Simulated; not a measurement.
# Ba2CaTeO6, r2SCAN: a self-consistent calculation at fixed positions

Program: an electronic-structure code (development build), plane waves with its own PAW datasets. The cell is a known structure type with other elements put in, at an estimated volume, with no exact symmetry. It was generated, and needn't be a real material.

## Input

Lengths are in Å, energies in eV and positions fractional. Keys for the starting density, mixing and convergence are left out.

```yaml
crystal:
  lattice:
    - [0.06170472, 4.25200007, 4.20470862]
    - [4.26385458, 0.04653497, 4.21987837]
    - [4.28683022, 4.29014547, 0.02355933]
  atoms:
    - { symbol: Ba, position: [0.222472, 0.23831, 0.229224] }
    - { symbol: Ba, position: [0.791842, 0.766316, 0.704176] }
    - { symbol: Ca, position: [0.99342, 0.95936, 0.038759] }
    - { symbol: Te, position: [0.512454, 0.519996, 0.47195] }
    - { symbol: O, position: [0.675002, 0.280276, 0.297224] }
    - { symbol: O, position: [0.27672, 0.692597, 0.293622] }
    - { symbol: O, position: [0.284035, 0.742001, 0.736209] }
    - { symbol: O, position: [0.730476, 0.265301, 0.695515] }
    - { symbol: O, position: [0.248011, 0.228941, 0.739222] }
    - { symbol: O, position: [0.706107, 0.7364, 0.295599] }
kpoints:
  mp_grid: { grid: [4, 4, 4], shift: [0.5, 0.0, 0.0] }
magnetization:
  spin_polarized: false
scf:
  occupations: { method: gaussian, width: 0.0515 }
  lower_state_search: "off"
hamiltonian:
  pseudopotentials: { kind: paw }
  xc: r2scan
basis:
  ecutwfc: 500
```

## Result

- Free energy: -24164.1173 eV per cell, -2416.4117 eV per atom (its zero depends on the PAW datasets)
- Energy extrapolated to zero smearing: -24164.1173 eV per cell
- Valence electrons: 82
- k-points at the start of the run: 32
- Spin: not polarised

Electrons near each atom are the smooth valence density's integral over a sphere (radii in Å: Ba 1.40, Ca 1.40, Te 1.40, O 0.95). The spheres may overlap, only waves up to 11 Å⁻¹ are summed, and the values aren't ionic charges.

| Atom | Electrons |
|---|---|
| Ba 1 | 7.34 |
| Ba 2 | 7.36 |
| Ca 3 | 8.75 |
| Te 4 | 16.01 |
| O 5 | 5.86 |
| O 6 | 5.89 |
| O 7 | 5.69 |
| O 8 | 5.78 |
| O 9 | 5.62 |
| O 10 | 5.95 |

Long-wave Fourier components of the smooth valence density, as its integral over the cell times exp(-iG·r), in electrons:

| h k l | d, Å | Re | Im |
|---|---|---|---|
| 1 1 1 | 4.936 | -8.84 | -0.05 |
| 0 0 1 | 4.899 | -13.1 | -3.61 |
| 0 1 0 | 4.864 | -7.24 | 3.05 |
| 1 0 0 | 4.841 | -8.64 | 0.36 |
| 1 0 1 | 4.247 | 19.3 | -1.61 |
| 0 1 1 | 4.244 | 18.7 | 2.06 |
| 1 1 0 | 4.200 | 18.2 | -0.54 |
| 1 1 2 | 3.032 | 13.3 | 2.95 |
| 1 2 1 | 2.999 | 11.7 | 2.46 |
| 2 1 1 | 2.989 | 12.0 | -2.71 |
| 0 1 -1 | 2.984 | 12.5 | -3.88 |
| 1 -1 0 | 2.973 | 13.8 | -0.96 |
| 1 0 -1 | 2.972 | 13.2 | -6.85 |
| 1 2 2 | 2.578 | 0.00 | -0.36 |

This state isn't known to be the ground state.
